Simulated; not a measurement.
# Se6Cr2Ge2, PBE: a self-consistent calculation at fixed positions

Program: an electronic-structure code (development build), plane waves with its own PAW datasets. The cell is a known structure type with other elements put in, then strained and with its atoms displaced. It was generated, and needn't be a real material.

## Input

Lengths are in Å, energies in eV and positions fractional. Keys for the starting density, mixing and convergence are left out.

```yaml
crystal:
  lattice:
    - [6.293672, 0.004472, -0.078138]
    - [-3.142963, 5.628419, -0.060979]
    - [-3.223748, 1.759028, 6.483133]
  atoms:
    - { symbol: Se, position: [0.91824, 0.714431, 0.737252] }
    - { symbol: Se, position: [0.287357, 0.439532, 0.765752] }
    - { symbol: Se, position: [0.549865, 0.084222, 0.739932] }
    - { symbol: Se, position: [0.092762, 0.280784, 0.255107] }
    - { symbol: Se, position: [0.715514, 0.551255, 0.251109] }
    - { symbol: Se, position: [0.454796, 0.908904, 0.259586] }
    - { symbol: Cr, position: [0.330738, 0.670025, 0.986958] }
    - { symbol: Cr, position: [0.671321, 0.336075, 0.010286] }
    - { symbol: Ge, position: [0.063285, 0.949903, 0.165615] }
    - { symbol: Ge, position: [0.949019, 0.053028, 0.826432] }
kpoints:
  mp_grid: { grid: [4, 4, 3], shift: [0.0, 0.5, 0.0] }
magnetization:
  spin_polarized: false
scf:
  occupations: { method: fermi_dirac }
  lower_state_search: "off"
hamiltonian:
  pseudopotentials: { kind: paw }
  xc: pbe
basis:
  ecutwfc: 420
```

## Result

- Free energy: -48160.6799 eV per cell, -4816.0680 eV per atom (its zero depends on the PAW datasets)
- Energy extrapolated to zero smearing: -48160.4339 eV per cell
- Valence electrons: 152
- k-points at the start of the run: 24
- Spin: not polarised

Electrons near each atom are the smooth valence density's integral over a sphere (radii in Å: Se 1.40, Cr 1.40, Ge 1.40). The spheres may overlap, only waves up to 11 Å⁻¹ are summed, and the values aren't ionic charges.

| Atom | Electrons |
|---|---|
| Se 1 | 14.97 |
| Se 2 | 15.04 |
| Se 3 | 14.94 |
| Se 4 | 14.98 |
| Se 5 | 14.97 |
| Se 6 | 14.95 |
| Cr 7 | 13.19 |
| Cr 8 | 13.13 |
| Ge 9 | 13.24 |
| Ge 10 | 13.26 |

Long-wave Fourier components of the smooth valence density, as its integral over the cell times exp(-iG·r), in electrons:

| h k l | d, Å | Re | Im |
|---|---|---|---|
| 0 0 1 | 6.473 | 35.3 | 0.40 |
| 0 1 0 | 5.458 | 2.76 | -0.31 |
| 1 -1 -1 | 5.289 | 3.46 | 1.26 |
| 1 0 0 | 5.234 | 1.93 | -1.17 |
| 1 0 -1 | 4.863 | 0.90 | -3.01 |
| 0 1 1 | 4.796 | -1.01 | -0.50 |
| 1 -1 0 | 4.771 | 3.60 | -0.74 |
| 0 1 -1 | 3.743 | -4.50 | -1.15 |
| 1 -1 -2 | 3.644 | 1.86 | -1.34 |
| 1 0 1 | 3.570 | -1.57 | -1.29 |
| 0 0 2 | 3.236 | -58.7 | 1.05 |
| 1 0 -2 | 3.231 | -12.5 | 2.22 |
| 1 1 0 | 3.224 | 6.08 | -1.29 |
| 1 -2 -1 | 3.221 | 8.00 | 0.81 |

This state isn't known to be the ground state.
